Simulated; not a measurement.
# Ba2PdO3, a composed functional: a self-consistent calculation at fixed positions

Program: an electronic-structure code (development build), plane waves with its own PAW datasets. The cell is strained, with displaced atoms. It was generated, and needn't be a real material.

## Input

Lengths are in Å, energies in eV and positions fractional. Keys for the starting density, mixing and convergence are left out.

```yaml
crystal:
  lattice:
    - [0.024768, -0.00132, 3.822339]
    - [-0.008979, -4.198028, 0.001404]
    - [6.65808, 2.114348, -1.868824]
  atoms:
    - { symbol: Ba, position: [0.318516, 0.371381, 0.686676] }
    - { symbol: Ba, position: [0.615188, 0.641489, 0.288806] }
    - { symbol: Pd, position: [0.961465, 0.009439, 0.985776] }
    - { symbol: O, position: [0.041888, 0.514733, 0.016728] }
    - { symbol: O, position: [0.212901, 0.153985, 0.323652] }
    - { symbol: O, position: [0.872215, 0.849015, 0.713117] }
kpoints:
  mp_grid: { grid: [3, 3, 2], shift: [0, 0, 0] }
magnetization:
  spin_polarized: false
scf:
  occupations: { method: fermi_dirac }
hamiltonian:
  pseudopotentials: { kind: paw }
  xc: { preset: r2scan0, exx: 0.174 }
basis:
  ecutwfc: 500
```

## Result

The hybrid ran on the mesh above. Its free energy and density were then corrected to a 5×5×3 mesh, by adding the change that an r2SCAN run showed between the two meshes.

- Free energy: -20623.3806 eV per cell, -3437.2301 eV per atom (its zero depends on the PAW datasets)
- Valence electrons: 56
- k-points at the start of the run: 10
- Spin: not polarised

Electrons near each atom are the smooth valence density's integral over a sphere (radii in Å: Ba 1.40, Pd 1.40, O 0.95). The spheres may overlap, only waves up to 11 Å⁻¹ are summed, and the values aren't ionic charges.

| Atom | Electrons |
|---|---|
| Ba 1 | 7.43 |
| Ba 2 | 7.42 |
| Pd 3 | 17.59 |
| O 4 | 5.67 |
| O 5 | 5.65 |
| O 6 | 5.75 |

Long-wave Fourier components of the smooth valence density, as its integral over the cell times exp(-iG·r), in electrons:

| h k l | d, Å | Re | Im |
|---|---|---|---|
| 0 0 1 | 6.665 | 13.2 | 0.86 |
| 0 1 -1 | 4.009 | 9.21 | -0.82 |
| 0 1 0 | 3.999 | 7.75 | -0.16 |
| 1 0 0 | 3.687 | 16.9 | -0.65 |
| 1 0 -1 | 3.662 | 19.3 | -0.47 |
| 0 0 2 | 3.333 | 3.12 | 1.97 |
| 0 1 -2 | 3.058 | 4.96 | -6.64 |
| 0 1 1 | 3.045 | 4.84 | 2.60 |
| 1 0 1 | 2.916 | 12.5 | 7.11 |
| 1 0 -2 | 2.879 | 13.3 | 1.13 |
| 1 1 -1 | 2.827 | 21.4 | 1.27 |
| 1 -1 0 | 2.825 | 20.6 | 3.28 |
| 1 -1 1 | 2.613 | 0.07 | 5.73 |
| 1 1 0 | 2.609 | 1.56 | 4.14 |

This state isn't known to be the ground state.
